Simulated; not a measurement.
# PbHgAu, a composed functional: a self-consistent calculation at fixed positions

Program: an electronic-structure code (development build), plane waves with its own PAW datasets. The cell is a known structure type with other elements put in, then strained and with its atoms displaced. It was generated, and needn't be a real material.

## Input

Lengths are in Å, energies in eV and positions fractional. Keys for the starting density, mixing and convergence are left out.

```yaml
crystal:
  lattice:
    - [0.058585, 3.430118, 3.54968]
    - [3.434782, 0.018318, 3.589948]
    - [3.390155, 3.425759, 0.062944]
  atoms:
    - { symbol: Pb, position: [0.005366, 0.064771, 0.927336] }
    - { symbol: Hg, position: [0.585756, 0.376341, 0.567269] }
    - { symbol: Au, position: [0.254308, 0.165166, 0.273309] }
kpoints:
  mp_grid: { grid: [5, 5, 5], shift: [0.0, 0.0, 0.0] }
magnetization:
  spin_polarized: false
scf:
  occupations: { method: tetrahedron }
  lower_state_search: "off"
hamiltonian:
  pseudopotentials: { kind: paw }
  xc: { exchange: { rpbe: 0.73, pbe: 0.27 }, correlation: pbesol }
basis:
  ecutwfc: 420
```

## Result

- Free energy: -38948.5551 eV per cell, -12982.8517 eV per atom (its zero depends on the PAW datasets)
- Valence electrons: 53
- k-points at the start of the run: 63
- Spin: not polarised

Electrons near each atom are the smooth valence density's integral over a sphere (radii in Å: Pb 1.40, Hg 1.40, Au 1.40). The spheres may overlap, only waves up to 11 Å⁻¹ are summed, and the values aren't ionic charges.

| Atom | Electrons |
|---|---|
| Pb 1 | 12.10 |
| Hg 2 | 18.66 |
| Au 3 | 17.94 |

Long-wave Fourier components of the smooth valence density, as its integral over the cell times exp(-iG·r), in electrons:

| h k l | d, Å | Re | Im |
|---|---|---|---|
| 1 1 1 | 4.031 | -10.4 | 16.4 |
| 0 1 0 | 4.003 | 5.27 | -26.7 |
| 1 0 0 | 3.941 | -3.84 | -6.85 |
| 0 0 1 | 3.935 | -7.33 | -3.80 |
| 1 1 0 | 3.537 | 9.91 | -6.81 |
| 1 0 1 | 3.419 | 2.77 | -5.62 |
| 0 1 1 | 3.382 | 9.24 | 0.30 |
| 1 2 1 | 2.482 | 20.2 | 11.0 |
| 2 1 1 | 2.466 | 22.6 | -3.84 |
| 0 1 -1 | 2.450 | 14.8 | 11.0 |
| 1 1 2 | 2.409 | 22.3 | -1.25 |
| 1 0 -1 | 2.409 | 24.1 | -2.68 |
| 1 -1 0 | 2.400 | 15.7 | -12.5 |
| 2 2 1 | 2.140 | 1.80 | -7.47 |

This state isn't known to be the ground state.
